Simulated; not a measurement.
# O4C4H2Li2, RPBE: a self-consistent calculation at fixed positions

Program: an electronic-structure code (development build), plane waves with its own PAW datasets. The cell is a slab in vacuum. It was generated, and needn't be a real material.

## Input

Lengths are in Å, energies in eV and positions fractional. Keys for the starting density, mixing and convergence are left out.

```yaml
crystal:
  lattice:
    - [5.330851, 0.0, 0.0]
    - [-1.429357, -7.03414, 0.0]
    - [0.0, 0.0, 19.62915721]
  atoms:
    - { symbol: O, position: [0.561285, 0.221028, 0.56697071] }
    - { symbol: O, position: [0.020448, 0.698759, 0.49924479] }
    - { symbol: O, position: [0.270798, 0.379215, 0.43714969] }
    - { symbol: O, position: [0.650817, 0.618597, 0.47504662] }
    - { symbol: C, position: [0.047009, 0.22422, 0.43925227] }
    - { symbol: C, position: [0.845053, 0.748367, 0.47723956] }
    - { symbol: C, position: [0.02255, 0.0508, 0.46683332] }
    - { symbol: C, position: [0.847952, 0.923369, 0.45711408] }
    - { symbol: H, position: [0.210981, 0.020307, 0.48904117] }
    - { symbol: H, position: [0.662492, 0.962456, 0.43302929] }
    - { symbol: Li, position: [0.602908, 0.354856, 0.47391619] }
    - { symbol: Li, position: [0.314416, 0.631624, 0.43681797] }
kpoints:
  mp_grid: { grid: [4, 3, 1], shift: [0.5, 0.0, 0.0] }
magnetization:
  spin_polarized: false
scf:
  occupations: { method: fermi_dirac }
  lower_state_search: "off"
hamiltonian:
  pseudopotentials: { kind: paw }
  xc: rpbe
efield:
  axis: 3
  dipole_correction: true
basis:
  ecutwfc: 420
```

## Result

- Free energy: -3719.0860 eV per cell, -309.9238 eV per atom (its zero depends on the PAW datasets)
- Energy extrapolated to zero smearing: -3718.9157 eV per cell
- Valence electrons: 48
- k-points at the start of the run: 6
- Spin: not polarised

Electrons near each atom are the smooth valence density's integral over a sphere (radii in Å: O 0.95, C 1.06, H 0.66, Li 1.40). The spheres may overlap, only waves up to 11 Å⁻¹ are summed, and the values aren't ionic charges.

| Atom | Electrons |
|---|---|
| O 1 | 5.21 |
| O 2 | 6.15 |
| O 3 | 5.67 |
| O 4 | 6.04 |
| C 5 | 4.19 |
| C 6 | 6.59 |
| C 7 | 5.19 |
| C 8 | 5.21 |
| H 9 | 0.78 |
| H 10 | 0.78 |
| Li 11 | 3.31 |
| Li 12 | 3.39 |

Long-wave Fourier components of the smooth valence density, as its integral over the cell times exp(-iG·r), in electrons:

| h k l | d, Å | Re | Im |
|---|---|---|---|
| 0 0 1 | 19.629 | -45.5 | -6.57 |
| 0 0 2 | 9.815 | 38.6 | 12.2 |
| 0 1 0 | 7.034 | -3.71 | 0.04 |
| 0 1 1 | 6.622 | 4.80 | 0.57 |
| 0 1 -1 | 6.622 | 2.36 | -2.35 |
| 0 0 3 | 6.543 | -28.8 | -16.1 |
| 0 1 2 | 5.717 | -5.53 | 0.57 |
| 0 1 -2 | 5.717 | -0.93 | 5.83 |
| 1 0 0 | 5.224 | 3.44 | 3.57 |
| 1 0 1 | 5.048 | -5.51 | -6.84 |
| 1 0 -1 | 5.048 | -1.80 | -0.59 |
| 0 0 4 | 4.907 | 18.1 | 18.1 |
| 0 1 3 | 4.791 | 5.82 | -2.97 |
| 0 1 -3 | 4.791 | -0.41 | -9.57 |

This state isn't known to be the ground state.
